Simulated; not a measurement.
# O4CaSiAu2, PBE: a self-consistent calculation at fixed positions

Program: an electronic-structure code (development build), plane waves with its own PAW datasets. The cell is a known structure type with other elements put in, then strained and with its atoms displaced. It was generated, and needn't be a real material.

## Input

Lengths are in Å, energies in eV and positions fractional. Keys for the starting density, mixing and convergence are left out.

```yaml
crystal:
  lattice:
    - [-2.684334, 2.719356, 3.427091]
    - [2.682102, -2.740252, 3.44164]
    - [2.700442, 2.75636, -3.44338]
  atoms:
    - { symbol: O, position: [0.328489, 0.327769, 0.399497] }
    - { symbol: O, position: [0.666905, 0.077845, 0.995209] }
    - { symbol: O, position: [0.93696, 0.949813, 0.567445] }
    - { symbol: O, position: [0.084317, 0.650282, 0.022268] }
    - { symbol: Ca, position: [0.495157, 0.496119, 0.997954] }
    - { symbol: Si, position: [0.028357, 0.992902, 0.991544] }
    - { symbol: Au, position: [0.739984, 0.260454, 0.47485] }
    - { symbol: Au, position: [0.207963, 0.706793, 0.436859] }
kpoints:
  mp_grid: { grid: [4, 4, 5], shift: [0.5, 0.0, 0.0] }
magnetization:
  spin_polarized: false
scf:
  occupations: { method: fermi_dirac, width: 0.0186 }
  lower_state_search: "off"
hamiltonian:
  pseudopotentials: { kind: paw }
  xc: pbe
basis:
  ecutwfc: 420
```

## Result

- Free energy: -31017.1980 eV per cell, -3877.1497 eV per atom (its zero depends on the PAW datasets)
- Energy extrapolated to zero smearing: -31017.1972 eV per cell
- Valence electrons: 76
- k-points at the start of the run: 40
- Spin: not polarised

Electrons near each atom are the smooth valence density's integral over a sphere (radii in Å: O 0.95, Ca 1.40, Si 1.40, Au 1.40). The spheres may overlap, only waves up to 11 Å⁻¹ are summed, and the values aren't ionic charges.

| Atom | Electrons |
|---|---|
| O 1 | 5.78 |
| O 2 | 5.64 |
| O 3 | 5.68 |
| O 4 | 5.84 |
| Ca 5 | 8.49 |
| Si 6 | 4.29 |
| Au 7 | 18.19 |
| Au 8 | 18.49 |

Long-wave Fourier components of the smooth valence density, as its integral over the cell times exp(-iG·r), in electrons:

| h k l | d, Å | Re | Im |
|---|---|---|---|
| 0 1 -1 | 4.294 | -1.98 | -0.46 |
| 1 0 0 | 4.269 | 1.89 | -0.69 |
| 1 0 -1 | 4.238 | -1.26 | 0.42 |
| 0 1 0 | 4.235 | -6.05 | -1.83 |
| 0 0 1 | 3.850 | -17.1 | -8.84 |
| 1 -1 0 | 3.827 | -18.5 | -0.97 |
| 1 1 -1 | 3.434 | -21.4 | 0.65 |
| 1 -1 1 | 2.738 | 11.2 | 7.06 |
| 1 -1 -1 | 2.691 | 12.2 | -4.05 |
| 1 1 -2 | 2.569 | 25.9 | 8.94 |
| 0 2 -1 | 2.561 | 24.2 | -15.8 |
| 1 1 0 | 2.557 | 24.1 | 18.9 |
| 2 0 -1 | 2.551 | 23.9 | -13.0 |
| 0 1 -2 | 2.308 | -4.77 | 3.79 |

This state isn't known to be the ground state.
